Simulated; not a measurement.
# SnTbAu, PBE: a self-consistent calculation at fixed positions

Program: an electronic-structure code (development build), plane waves with its own PAW datasets. The cell is a known structure type with other elements put in, at an estimated volume. It was generated, and needn't be a real material.

## Input

Lengths are in Å, energies in eV and positions fractional. Keys for the starting density, mixing and convergence are left out.

```yaml
crystal:
  lattice:
    - [0.0, 3.314918, 3.314918]
    - [3.314918, 0.0, 3.314918]
    - [3.314918, 3.314918, 0.0]
  atoms:
    - { symbol: Sn, position: [0.0, 0.0, 0.0] }
    - { symbol: Tb, position: [0.5, 0.5, 0.5] }
    - { symbol: Au, position: [0.25, 0.25, 0.25] }
kpoints:
  mp_grid: { grid: [5, 5, 5], shift: [0.0, 0.0, 0.0] }
magnetization:
  spin_polarized: false
scf:
  occupations: { method: fermi_dirac }
  lower_state_search: "off"
hamiltonian:
  pseudopotentials: { kind: paw }
  xc: pbe
basis:
  ecutwfc: 420
```

## Result

- Free energy: -29114.4127 eV per cell, -9704.8042 eV per atom (its zero depends on the PAW datasets)
- Energy extrapolated to zero smearing: -29113.9916 eV per cell
- Valence electrons: 52
- k-points at the start of the run: 10
- Spin: not polarised

Electrons near each atom are the smooth valence density's integral over a sphere (radii in Å: Sn 1.40, Tb 1.40, Au 1.40). The spheres may overlap, only waves up to 11 Å⁻¹ are summed, and the values aren't ionic charges.

| Atom | Electrons |
|---|---|
| Sn 1 | 12.33 |
| Tb 2 | 16.95 |
| Au 3 | 18.05 |

Long-wave Fourier components of the smooth valence density, as the integral over the cell of the density times exp(-iG·r), in electrons:

| h k l | d, Å | Re | Im |
|---|---|---|---|
| 0 0 1 | 3.828 | -3.86 | -14.0 |
| 0 1 0 | 3.828 | -3.86 | -14.0 |
| 1 0 0 | 3.828 | -3.86 | -14.0 |
| 1 1 1 | 3.828 | -3.86 | 14.0 |
| 0 1 1 | 3.315 | 8.65 | 0.00 |
| 1 0 1 | 3.315 | 8.65 | 0.00 |
| 1 1 0 | 3.315 | 8.65 | 0.00 |
| 0 1 -1 | 2.344 | 24.5 | 0.00 |
| 1 0 -1 | 2.344 | 24.5 | 0.00 |
| 1 1 2 | 2.344 | 24.5 | 0.00 |
| 1 2 1 | 2.344 | 24.5 | 0.00 |
| 1 -1 0 | 2.344 | 24.5 | 0.00 |
| 2 1 1 | 2.344 | 24.5 | 0.00 |
| 0 1 2 | 1.999 | -2.54 | 6.92 |

This state isn't known to be the ground state. Spin polarisation was switched off, and a magnetic state may lie much lower.
